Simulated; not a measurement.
# Ge2Zr2Ti2, a composed functional: a self-consistent calculation at fixed positions

Program: an electronic-structure code (development build), plane waves with its own PAW datasets. The cell is a known structure type with other elements put in, then strained and with its atoms displaced. It was generated, and needn't be a real material.

## Input

Lengths are in Å, energies in eV and positions fractional. Keys for the starting density, mixing and convergence are left out.

```yaml
crystal:
  lattice:
    - [3.776907, 0.011078, -0.016112]
    - [0.011078, 3.749, -0.017269]
    - [-0.030326, -0.032503, 7.12222]
  atoms:
    - { symbol: Ge, position: [0.226978, 0.242057, 0.279286] }
    - { symbol: Ge, position: [0.719037, 0.672166, 0.734983] }
    - { symbol: Zr, position: [0.241889, 0.309427, 0.691508] }
    - { symbol: Zr, position: [0.763436, 0.83761, 0.333057] }
    - { symbol: Ti, position: [0.7249, 0.260506, 0.01995] }
    - { symbol: Ti, position: [0.271541, 0.720893, 0.983457] }
kpoints:
  mp_grid: { grid: [5, 5, 3], shift: [0.0, 0.5, 0.5] }
magnetization:
  spin_polarized: false
scf:
  occupations: { method: gaussian, width: 0.0122 }
  lower_state_search: "off"
hamiltonian:
  pseudopotentials: { kind: paw }
  xc: { exchange: { b88: 0.69, rpbe: 0.31 }, correlation: lyp }
basis:
  ecutwfc: 420
```

## Result

- Free energy: -22006.1676 eV per cell, -3667.6946 eV per atom (its zero depends on the PAW datasets)
- Energy extrapolated to zero smearing: -22006.1672 eV per cell
- Valence electrons: 76
- k-points at the start of the run: 38
- Spin: not polarised

Electrons near each atom are the smooth valence density's integral over a sphere (radii in Å: Ge 1.40, Zr 1.40, Ti 1.40). The spheres may overlap, only waves up to 11 Å⁻¹ are summed, and the values aren't ionic charges.

| Atom | Electrons |
|---|---|
| Ge 1 | 13.61 |
| Ge 2 | 13.79 |
| Zr 3 | 10.49 |
| Zr 4 | 10.30 |
| Ti 5 | 11.35 |
| Ti 6 | 11.39 |

Long-wave Fourier components of the smooth valence density, as its integral over the cell times exp(-iG·r), in electrons:

| h k l | d, Å | Re | Im |
|---|---|---|---|
| 0 0 1 | 7.122 | 9.06 | 0.64 |
| 1 0 0 | 3.777 | -2.07 | -0.21 |
| 0 1 0 | 3.749 | -5.61 | -1.99 |
| 0 0 2 | 3.561 | -13.1 | 2.88 |
| 1 0 -1 | 3.348 | 3.38 | 3.57 |
| 0 1 -1 | 3.330 | 7.78 | 11.2 |
| 1 0 1 | 3.325 | -9.06 | -3.64 |
| 0 1 1 | 3.305 | -12.7 | -10.5 |
| 1 1 0 | 2.668 | -11.6 | -1.93 |
| 1 -1 0 | 2.653 | 14.2 | 3.21 |
| 1 0 -2 | 2.602 | -2.07 | -0.31 |
| 0 1 -2 | 2.594 | 7.03 | -2.39 |
| 1 0 2 | 2.580 | -1.39 | 1.75 |
| 0 1 2 | 2.570 | -2.64 | 6.02 |

This state isn't known to be the ground state.
